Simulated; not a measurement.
# Au2Pb2Tb2Al, r2SCAN +U: a self-consistent calculation at fixed positions

Program: an electronic-structure code (development build), plane waves with its own PAW datasets. The cell is a crystal's, with a point defect. It was generated, and needn't be a real material.

## Input

Lengths are in Å, energies in eV and positions fractional. Keys for the starting density, mixing and convergence are left out.

```yaml
crystal:
  lattice:
    - [-3.262814, 6.834713, 3.535007]
    - [3.567351, 0.124738, 3.590069]
    - [3.570905, 3.51081, 0.121183]
  atoms:
    - { symbol: Au, position: [0.137928, 0.419071, 0.199941], spin: 0.0 }
    - { symbol: Au, position: [0.616114, 0.851606, 0.259818], spin: 0.0 }
    - { symbol: Pb, position: [0.001055, 0.040639, 0.982058], spin: 0.0 }
    - { symbol: Pb, position: [0.514392, 0.479121, 0.995595], spin: 0.0 }
    - { symbol: Tb, position: [0.24723, 0.748529, 0.505484], spin: 6.0 }
    - { symbol: Tb, position: [0.744111, 0.218557, 0.520968], spin: 6.0 }
    - { symbol: Al, position: [0.373313, 0.127288, 0.734175], spin: 0.0 }
kpoints:
  mp_grid: { grid: [3, 4, 5], shift: [0.0, 0.5, 0.0] }
magnetization:
  spin_polarized: true
scf:
  occupations: { method: methfessel_paxton, width: 0.0112 }
  lower_state_search: full
hamiltonian:
  pseudopotentials: { kind: paw }
  xc: r2scan
  hubbard:
    projectors: all-electron-ortho-atomic
    sites: [{ species: Tb, l: f, u: 4.45, j: 0.41 }]
basis:
  ecutwfc: 500
```

## Result

- Free energy: -70625.4677 eV per cell, -10089.3525 eV per atom (its zero depends on the PAW datasets)
- Energy extrapolated to zero smearing: -70625.4677 eV per cell
- Valence electrons: 107
- k-points at the start of the run: 30
- Spin: collinear
- Total spin moment of the cell: about 0.1 μB

Electrons near each atom are the smooth valence density's integral over a sphere (radii in Å: Au 1.40, Pb 1.40, Tb 1.40, Al 1.40). The spheres may overlap, only waves up to 11 Å⁻¹ are summed, and the values aren't ionic charges. The spin moments are the program's own, from other spheres that don't overlap.

| Atom | Electrons | Spin moment, μB |
|---|---|---|
| Au 1 | 17.94 | 0.01 |
| Au 2 | 17.98 | 0.00 |
| Pb 3 | 12.11 | 0.00 |
| Pb 4 | 12.15 | 0.01 |
| Tb 5 | 16.77 | -6.10 |
| Tb 6 | 16.66 | 6.13 |
| Al 7 | 2.05 | 0.01 |

Long-wave Fourier components of the smooth valence density, as its integral over the cell times exp(-iG·r), in electrons:

| h k l | d, Å | Re | Im |
|---|---|---|---|
| 1 0 0 | 7.872 | -3.69 | -2.37 |
| 0 1 1 | 4.316 | 0.12 | -1.48 |
| 0 1 0 | 4.225 | -0.76 | 0.19 |
| 1 1 1 | 4.171 | -9.84 | 25.8 |
| 1 0 1 | 4.157 | 2.65 | -1.25 |
| 0 0 1 | 3.985 | -4.85 | -23.1 |
| 1 -1 0 | 3.975 | -10.2 | 29.5 |
| 2 0 0 | 3.936 | -9.13 | -30.4 |
| 1 1 0 | 3.513 | 15.9 | 3.41 |
| 1 -1 -1 | 3.488 | 15.2 | 1.29 |
| 2 0 1 | 3.429 | 15.3 | -3.92 |
| 2 1 1 | 3.270 | 3.96 | -3.19 |
| 1 0 -1 | 3.156 | 4.77 | -4.29 |
| 2 -1 0 | 3.119 | -3.33 | 6.05 |

This state isn't known to be the ground state. An open f shell has many self-consistent states, and a run often ends in a higher one.
